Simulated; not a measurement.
# Tm2Se6Yb2, PBE: a self-consistent calculation at fixed positions

Program: an electronic-structure code (development build), plane waves with its own PAW datasets. The cell is a known structure type with other elements put in, at an estimated volume. It was generated, and needn't be a real material.

## Input

Lengths are in Å, energies in eV and positions fractional. Keys for the starting density, mixing and convergence are left out.

```yaml
crystal:
  lattice:
    - [3.88912254, 0.0, 0.0]
    - [1.94456176, -6.37432901, 0.0]
    - [0.0, 0.0, -9.63970613]
  atoms:
    - { symbol: Tm, position: [0.7494, 0.5012, 0.75], spin: 2.0 }
    - { symbol: Tm, position: [0.2506, 0.4988, 0.25], spin: -2.0 }
    - { symbol: Se, position: [0.35482, 0.29036, 0.93481] }
    - { symbol: Se, position: [0.64518, 0.70964, 0.43481] }
    - { symbol: Se, position: [0.64518, 0.70964, 0.06519] }
    - { symbol: Se, position: [0.35482, 0.29036, 0.56519] }
    - { symbol: Se, position: [0.09061, 0.81878, 0.75] }
    - { symbol: Se, position: [0.90939, 0.18122, 0.25] }
    - { symbol: Yb, position: [0.0, 0.0, 0.0], spin: 1.0 }
    - { symbol: Yb, position: [0.0, 0.0, 0.5], spin: -1.0 }
kpoints:
  mp_grid: { grid: [5, 3, 2], shift: [0.0, 0.5, 0.5] }
magnetization:
  spin_polarized: true
scf:
  occupations: { method: gaussian, width: 0.0717 }
hamiltonian:
  pseudopotentials: { kind: paw }
  xc: pbe
basis:
  ecutwfc: 420
```

## Result

- Free energy: -86242.6527 eV per cell, -8624.2653 eV per atom (its zero depends on the PAW datasets)
- Energy extrapolated to zero smearing: -86242.6204 eV per cell
- Valence electrons: 190
- k-points at the start of the run: 15
- Spin: collinear
- Total spin moment of the cell: about 0.0 μB

Electrons near each atom are the smooth valence density's integral over a sphere (radii in Å: Tm 1.40, Se 1.40, Yb 1.40). The spheres may overlap, only waves up to 11 Å⁻¹ are summed, and the values aren't ionic charges. The spin moments are the program's own, from other spheres that don't overlap.

| Atom | Electrons | Spin moment, μB |
|---|---|---|
| Tm 1 | 20.75 | 1.55 |
| Tm 2 | 20.75 | -1.55 |
| Se 3 | 15.09 | 0.02 |
| Se 4 | 15.09 | 0.00 |
| Se 5 | 15.09 | -0.02 |
| Se 6 | 15.09 | 0.00 |
| Se 7 | 15.22 | 0.02 |
| Se 8 | 15.22 | -0.03 |
| Yb 9 | 22.17 | 0.00 |
| Yb 10 | 22.17 | -0.01 |

Long-wave Fourier components of the smooth valence density, as its integral over the cell times exp(-iG·r), in electrons:

| h k l | d, Å | Re | Im |
|---|---|---|---|
| 0 1 0 | 6.374 | -0.41 | 0.00 |
| 0 1 1 | 5.317 | -4.20 | 0.00 |
| 0 1 -1 | 5.317 | 4.21 | 0.00 |
| 0 0 2 | 4.820 | 11.7 | 0.00 |
| 0 1 2 | 3.845 | 53.5 | 0.00 |
| 0 1 -2 | 3.845 | 53.5 | 0.00 |
| 1 0 0 | 3.720 | 27.0 | 0.00 |
| 1 1 0 | 3.720 | 27.0 | 0.00 |
| 1 0 1 | 3.470 | -5.91 | 0.00 |
| 1 0 -1 | 3.470 | 5.91 | 0.00 |
| 1 1 1 | 3.470 | 5.91 | 0.00 |
| 1 1 -1 | 3.470 | -5.91 | 0.00 |
| 0 2 0 | 3.187 | 12.0 | 0.00 |
| 0 2 1 | 3.026 | -24.7 | 0.00 |

This state isn't known to be the ground state. An open f shell has many self-consistent states, and a run often ends in a higher one.
